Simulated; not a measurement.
# K2Zn2P2, r2SCAN: a self-consistent calculation at fixed positions

Program: an electronic-structure code (development build), plane waves with its own PAW datasets. The cell is a known structure type with other elements put in, at an estimated volume. It was generated, and needn't be a real material.

## Input

Lengths are in Å, energies in eV and positions fractional. Keys for the starting density, mixing and convergence are left out.

```yaml
crystal:
  lattice:
    - [4.212833, 0.0, 0.0]
    - [-2.106417, 3.648423, 0.0]
    - [0.0, 0.0, 10.192468]
  atoms:
    - { symbol: K, position: [0.0, 0.0, 0.0] }
    - { symbol: K, position: [0.0, 0.0, 0.5] }
    - { symbol: Zn, position: [0.3333, 0.6667, 0.75] }
    - { symbol: Zn, position: [0.6666, 0.3333, 0.25] }
    - { symbol: P, position: [0.3333, 0.6667, 0.25] }
    - { symbol: P, position: [0.6666, 0.3333, 0.75] }
kpoints:
  mp_grid: { grid: [5, 5, 2], shift: [0.0, 0.0, 0.5] }
magnetization:
  spin_polarized: false
scf:
  occupations: { method: gaussian, width: 0.1238 }
  lower_state_search: "off"
hamiltonian:
  pseudopotentials: { kind: paw }
  xc: r2scan
basis:
  ecutwfc: 500
```

## Result

- Free energy: -11257.9567 eV per cell, -1876.3261 eV per atom (its zero depends on the PAW datasets)
- Energy extrapolated to zero smearing: -11257.9567 eV per cell
- Valence electrons: 52
- k-points at the start of the run: 9
- Spin: not polarised

Electrons near each atom are the smooth valence density's integral over a sphere (radii in Å: K 1.40, Zn 1.40, P 1.39). The spheres may overlap, only waves up to 11 Å⁻¹ are summed, and the values aren't ionic charges.

| Atom | Electrons |
|---|---|
| K 1 | 7.79 |
| K 2 | 7.79 |
| Zn 3 | 11.27 |
| Zn 4 | 11.27 |
| P 5 | 4.47 |
| P 6 | 4.47 |

Long-wave Fourier components of the smooth valence density, as its integral over the cell times exp(-iG·r), in electrons:

| h k l | d, Å | Re | Im |
|---|---|---|---|
| 0 0 2 | 5.096 | -14.1 | 0.00 |
| 0 1 0 | 3.648 | -0.10 | 0.00 |
| 1 0 0 | 3.648 | -0.10 | 0.00 |
| 1 -1 0 | 3.648 | -0.10 | 0.00 |
| 0 1 1 | 3.435 | -11.4 | 0.00 |
| 0 1 -1 | 3.435 | 11.4 | 0.00 |
| 1 0 1 | 3.435 | 11.4 | 0.00 |
| 1 0 -1 | 3.435 | -11.4 | 0.00 |
| 1 -1 1 | 3.435 | -11.4 | 0.00 |
| 1 -1 -1 | 3.435 | 11.4 | 0.00 |
| 0 1 2 | 2.967 | 20.1 | 0.00 |
| 0 1 -2 | 2.967 | 20.1 | 0.00 |
| 1 0 2 | 2.967 | 20.1 | 0.00 |
| 1 0 -2 | 2.967 | 20.1 | 0.00 |

This state isn't known to be the ground state.
